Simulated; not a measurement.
# Ag2Cu2F8, r2SCAN: a self-consistent calculation at fixed positions

Program: an electronic-structure code (development build), plane waves with its own PAW datasets. The cell is a known structure type with other elements put in, then strained and with its atoms displaced. It was generated, and needn't be a real material.

## Input

Lengths are in Å, energies in eV and positions fractional. Keys for the starting density, mixing and convergence are left out.

```yaml
crystal:
  lattice:
    - [0.004593, 5.237946, 0.032404]
    - [5.196002, 0.004593, 0.001457]
    - [2.598886, 2.589887, -5.028677]
  atoms:
    - { symbol: Ag, position: [0.281819, 0.257298, 0.518576] }
    - { symbol: Ag, position: [0.744124, 0.731775, 0.510566] }
    - { symbol: Cu, position: [0.469512, 0.945805, 0.073672] }
    - { symbol: Cu, position: [0.031639, 0.458663, 0.009476] }
    - { symbol: F, position: [0.796858, 0.271784, 0.778944] }
    - { symbol: F, position: [0.264142, 0.421624, 0.773054] }
    - { symbol: F, position: [0.444263, 0.926102, 0.736235] }
    - { symbol: F, position: [0.948469, 0.838281, 0.730846] }
    - { symbol: F, position: [0.714829, 0.536708, 0.272023] }
    - { symbol: F, position: [0.210904, 0.680411, 0.267479] }
    - { symbol: F, position: [0.079175, 0.227634, 0.241609] }
    - { symbol: F, position: [0.559175, 0.044122, 0.269185] }
kpoints:
  mp_grid: { grid: [4, 4, 4], shift: [0.5, 0.5, 0.0] }
magnetization:
  spin_polarized: false
scf:
  occupations: { method: fermi_dirac }
  lower_state_search: "off"
hamiltonian:
  pseudopotentials: { kind: paw }
  xc: r2scan
total_charge: 2
basis:
  ecutwfc: 500
```

## Result

- Free energy: -34953.2438 eV per cell, -2912.7703 eV per atom (its zero depends on the PAW datasets)
- Energy extrapolated to zero smearing: -34953.1078 eV per cell
- Valence electrons: 130
- k-points at the start of the run: 32
- Spin: not polarised

Electrons near each atom are the smooth valence density's integral over a sphere (radii in Å: Ag 1.40, Cu 1.40, F 0.96). The spheres may overlap, only waves up to 11 Å⁻¹ are summed, and the values aren't ionic charges.

| Atom | Electrons |
|---|---|
| Ag 1 | 17.74 |
| Ag 2 | 17.61 |
| Cu 3 | 20.00 |
| Cu 4 | 20.83 |
| F 5 | 6.60 |
| F 6 | 6.88 |
| F 7 | 6.61 |
| F 8 | 6.59 |
| F 9 | 6.66 |
| F 10 | 6.86 |
| F 11 | 6.86 |
| F 12 | 6.72 |

Long-wave Fourier components of the smooth valence density, as its integral over the cell times exp(-iG·r), in electrons:

| h k l | d, Å | Re | Im |
|---|---|---|---|
| 0 0 1 | 5.045 | -1.36 | -5.56 |
| 1 0 0 | 4.673 | -2.50 | -7.04 |
| 1 0 1 | 4.625 | 5.16 | 0.40 |
| 0 1 0 | 4.620 | -2.14 | -0.68 |
| 0 1 1 | 4.619 | 2.16 | -4.45 |
| 1 1 1 | 3.692 | -11.4 | -2.58 |
| 1 -1 0 | 3.686 | -10.6 | 9.73 |
| 1 1 0 | 2.993 | -52.5 | -6.71 |
| 1 -1 -1 | 2.988 | -49.6 | 2.18 |
| 1 1 2 | 2.967 | -49.3 | 13.2 |
| 1 -1 1 | 2.964 | -49.0 | 23.7 |
| 1 0 -1 | 2.846 | 6.15 | -12.1 |
| 0 1 -1 | 2.824 | -3.52 | -0.70 |
| 0 1 2 | 2.823 | -3.55 | -11.6 |

This state isn't known to be the ground state.
